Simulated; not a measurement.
# Zn3S3, a composed functional: a self-consistent calculation at fixed positions

Program: an electronic-structure code (development build), plane waves with its own PAW datasets. The cell is a known structure type with other elements put in, at an estimated volume. It was generated, and needn't be a real material.

## Input

Lengths are in Å, energies in eV and positions fractional. Keys for the starting density, mixing and convergence are left out.

```yaml
crystal:
  lattice:
    - [3.799386, 0.0, 0.0]
    - [-1.899693, 3.290369, 0.0]
    - [0.0, 0.0, 8.706545]
  atoms:
    - { symbol: Zn, position: [0.33333, 0.33333, 0.0] }
    - { symbol: Zn, position: [0.66667, 0.0, 0.66667] }
    - { symbol: Zn, position: [0.0, 0.66667, 0.33333] }
    - { symbol: S, position: [0.33333, 0.33333, 0.5] }
    - { symbol: S, position: [0.66667, 0.0, 0.16667] }
    - { symbol: S, position: [0.0, 0.66667, 0.83333] }
kpoints:
  mp_grid: { grid: [6, 6, 2], shift: [0.0, 0.0, 0.0] }
magnetization:
  spin_polarized: false
scf:
  occupations: { method: fermi_dirac }
  lower_state_search: "off"
hamiltonian:
  pseudopotentials: { kind: paw }
  xc: { exchange: r2scan, correlation: pbesol }
basis:
  ecutwfc: 500
```

## Result

- Free energy: -12721.4942 eV per cell, -2120.2490 eV per atom (its zero depends on the PAW datasets)
- Energy extrapolated to zero smearing: -12721.4858 eV per cell
- Valence electrons: 54
- k-points at the start of the run: 14
- Spin: not polarised

Electrons near each atom are the smooth valence density's integral over a sphere (radii in Å: Zn 1.40, S 1.32). The spheres may overlap, only waves up to 11 Å⁻¹ are summed, and the values aren't ionic charges.

| Atom | Electrons |
|---|---|
| Zn 1 | 10.94 |
| Zn 2 | 10.94 |
| Zn 3 | 10.94 |
| S 4 | 5.37 |
| S 5 | 5.37 |
| S 6 | 5.37 |

Long-wave Fourier components of the smooth valence density, as its integral over the cell times exp(-iG·r), in electrons:

| h k l | d, Å | Re | Im |
|---|---|---|---|
| 1 0 1 | 3.078 | -8.55 | -14.8 |
| 1 -1 -1 | 3.078 | 17.1 | 0.00 |
| 0 1 -1 | 3.078 | -8.55 | -14.8 |
| 0 0 3 | 2.902 | 17.3 | 0.00 |
| 1 0 -2 | 2.625 | -14.7 | -25.4 |
| 1 -1 2 | 2.625 | 29.4 | 0.00 |
| 0 1 2 | 2.625 | -14.7 | -25.4 |
| 1 1 0 | 1.900 | -10.2 | 17.6 |
| 1 -2 0 | 1.900 | -10.2 | 17.6 |
| 2 -1 0 | 1.900 | -10.2 | -17.6 |
| 0 1 -4 | 1.815 | -9.57 | -16.6 |
| 1 0 4 | 1.815 | -9.57 | -16.6 |
| 1 -1 -4 | 1.815 | 19.1 | 0.00 |
| 2 0 -1 | 1.617 | -7.93 | 13.7 |

This state isn't known to be the ground state.
